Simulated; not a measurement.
# Eu2Au2Sb8, r2SCAN: a self-consistent calculation at fixed positions

Program: an electronic-structure code (development build), plane waves with its own PAW datasets. The cell is a known structure type with other elements put in, at an estimated volume. It was generated, and needn't be a real material.

## Input

Lengths are in Å, energies in eV and positions fractional. Keys for the starting density, mixing and convergence are left out.

```yaml
crystal:
  lattice:
    - [4.779867, 0.0, 0.0]
    - [2.389933, -8.840575, 0.0]
    - [0.0, 0.0, -7.827654]
  atoms:
    - { symbol: Eu, position: [0.37429, 0.25142, 0.75] }
    - { symbol: Eu, position: [0.62571, 0.74858, 0.25] }
    - { symbol: Au, position: [0.72518, 0.54964, 0.75] }
    - { symbol: Au, position: [0.27482, 0.45036, 0.25] }
    - { symbol: Sb, position: [0.17947, 0.64106, 0.95079] }
    - { symbol: Sb, position: [0.82053, 0.35894, 0.45079] }
    - { symbol: Sb, position: [0.82053, 0.35894, 0.04921] }
    - { symbol: Sb, position: [0.17947, 0.64106, 0.54921] }
    - { symbol: Sb, position: [0.5635, 0.873, 0.75] }
    - { symbol: Sb, position: [0.4365, 0.127, 0.25] }
    - { symbol: Sb, position: [0.0, 0.0, 0.0] }
    - { symbol: Sb, position: [0.0, 0.0, 0.5] }
kpoints:
  mp_grid: { grid: [4, 2, 3], shift: [0.5, 0.5, 0.5] }
magnetization:
  spin_polarized: false
scf:
  occupations: { method: fermi_dirac }
  lower_state_search: standard
hamiltonian:
  pseudopotentials: { kind: paw }
  xc: r2scan
basis:
  ecutwfc: 500
```

## Result

- Free energy: -95867.0818 eV per cell, -7988.9235 eV per atom (its zero depends on the PAW datasets)
- Energy extrapolated to zero smearing: -95866.8624 eV per cell
- Valence electrons: 192
- k-points at the start of the run: 12 (the crystal's symmetry wasn't imposed)
- Spin: not polarised

Electrons near each atom are the smooth valence density's integral over a sphere (radii in Å: Eu 1.40, Au 1.40, Sb 1.40). The spheres may overlap, only waves up to 11 Å⁻¹ are summed, and the values aren't ionic charges.

| Atom | Electrons |
|---|---|
| Eu 1 | 14.65 |
| Eu 2 | 14.65 |
| Au 3 | 17.88 |
| Au 4 | 17.88 |
| Sb 5 | 13.05 |
| Sb 6 | 13.05 |
| Sb 7 | 13.05 |
| Sb 8 | 13.05 |
| Sb 9 | 13.00 |
| Sb 10 | 13.00 |
| Sb 11 | 12.98 |
| Sb 12 | 12.98 |

Long-wave Fourier components of the smooth valence density, as its integral over the cell times exp(-iG·r), in electrons:

| h k l | d, Å | Re | Im |
|---|---|---|---|
| 0 1 0 | 8.841 | -22.2 | 0.00 |
| 0 1 1 | 5.861 | -12.2 | 0.01 |
| 0 1 -1 | 5.861 | 12.2 | 0.01 |
| 1 0 0 | 4.614 | -0.89 | 0.00 |
| 1 1 0 | 4.614 | -0.87 | 0.00 |
| 0 2 0 | 4.420 | 12.7 | 0.00 |
| 1 0 1 | 3.975 | -8.09 | 0.00 |
| 1 0 -1 | 3.975 | 8.09 | 0.00 |
| 1 1 1 | 3.975 | 8.10 | 0.00 |
| 1 1 -1 | 3.975 | -8.10 | 0.00 |
| 0 0 2 | 3.914 | -16.9 | -0.01 |
| 0 2 1 | 3.849 | 7.39 | 0.00 |
| 0 2 -1 | 3.849 | -7.39 | 0.00 |
| 1 -1 0 | 3.712 | 1.43 | 0.00 |

This state isn't known to be the ground state.
